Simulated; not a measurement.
# Ge4O2N4, PBE: a self-consistent calculation at fixed positions

Program: an electronic-structure code (development build), plane waves with its own PAW datasets. The cell is a known structure type with other elements put in, at an estimated volume. It was generated, and needn't be a real material.

## Input

Lengths are in Å, energies in eV and positions fractional. Keys for the starting density, mixing and convergence are left out.

```yaml
crystal:
  lattice:
    - [4.501316, 2.787882, 0.0]
    - [4.501316, -2.787882, 0.0]
    - [0.0, 0.0, -4.922062]
  atoms:
    - { symbol: Ge, position: [0.3338, 0.0278, 0.731] }
    - { symbol: Ge, position: [0.6662, 0.9722, 0.231] }
    - { symbol: Ge, position: [0.9722, 0.6662, 0.731] }
    - { symbol: Ge, position: [0.0278, 0.3338, 0.231] }
    - { symbol: O, position: [0.2125, 0.7875, 0.77] }
    - { symbol: O, position: [0.7875, 0.2125, 0.27] }
    - { symbol: "N", position: [0.3441, 0.0913, 0.376] }
    - { symbol: "N", position: [0.6559, 0.9087, 0.876] }
    - { symbol: "N", position: [0.9087, 0.6559, 0.376] }
    - { symbol: "N", position: [0.0913, 0.3441, 0.876] }
kpoints:
  mp_grid: { grid: [4, 4, 4], shift: [0.0, 0.0, 0.0] }
magnetization:
  spin_polarized: false
scf:
  occupations: { method: fermi_dirac }
  lower_state_search: "off"
hamiltonian:
  pseudopotentials: { kind: paw }
  xc: pbe
total_charge: -1
basis:
  ecutwfc: 420
```

## Result

- Free energy: -19835.1337 eV per cell, -1983.5134 eV per atom (its zero depends on the PAW datasets)
- Energy extrapolated to zero smearing: -19835.0926 eV per cell
- Valence electrons: 89
- k-points at the start of the run: 21
- Spin: not polarised

Electrons near each atom are the smooth valence density's integral over a sphere (radii in Å: Ge 1.40, O 0.95, N 1.02). The spheres may overlap, only waves up to 11 Å⁻¹ are summed, and the values aren't ionic charges.

| Atom | Electrons |
|---|---|
| Ge 1 | 15.58 |
| Ge 2 | 15.58 |
| Ge 3 | 15.58 |
| Ge 4 | 15.58 |
| O 5 | 6.02 |
| O 6 | 6.02 |
| N 7 | 5.50 |
| N 8 | 5.50 |
| N 9 | 5.50 |
| N 10 | 5.50 |

Long-wave Fourier components of the smooth valence density, as its integral over the cell times exp(-iG·r), in electrons:

| h k l | d, Å | Re | Im |
|---|---|---|---|
| 0 1 0 | 4.740 | 16.1 | 0.00 |
| 1 0 0 | 4.740 | 16.1 | 0.00 |
| 1 1 0 | 4.501 | -34.5 | 0.00 |
| 0 1 1 | 3.414 | -21.7 | -2.08 |
| 0 1 -1 | 3.414 | 21.7 | -2.08 |
| 1 0 1 | 3.414 | 21.7 | 2.08 |
| 1 0 -1 | 3.414 | -21.7 | 2.08 |
| 1 -1 0 | 2.788 | -20.6 | 0.00 |
| 1 2 0 | 2.643 | -22.7 | 0.00 |
| 2 1 0 | 2.643 | -22.7 | 0.00 |
| 0 0 2 | 2.461 | -40.5 | 5.89 |
| 1 -1 1 | 2.426 | 26.7 | 11.7 |
| 1 -1 -1 | 2.426 | -26.7 | 11.7 |
| 0 2 0 | 2.370 | 0.82 | 0.00 |

This state isn't known to be the ground state.
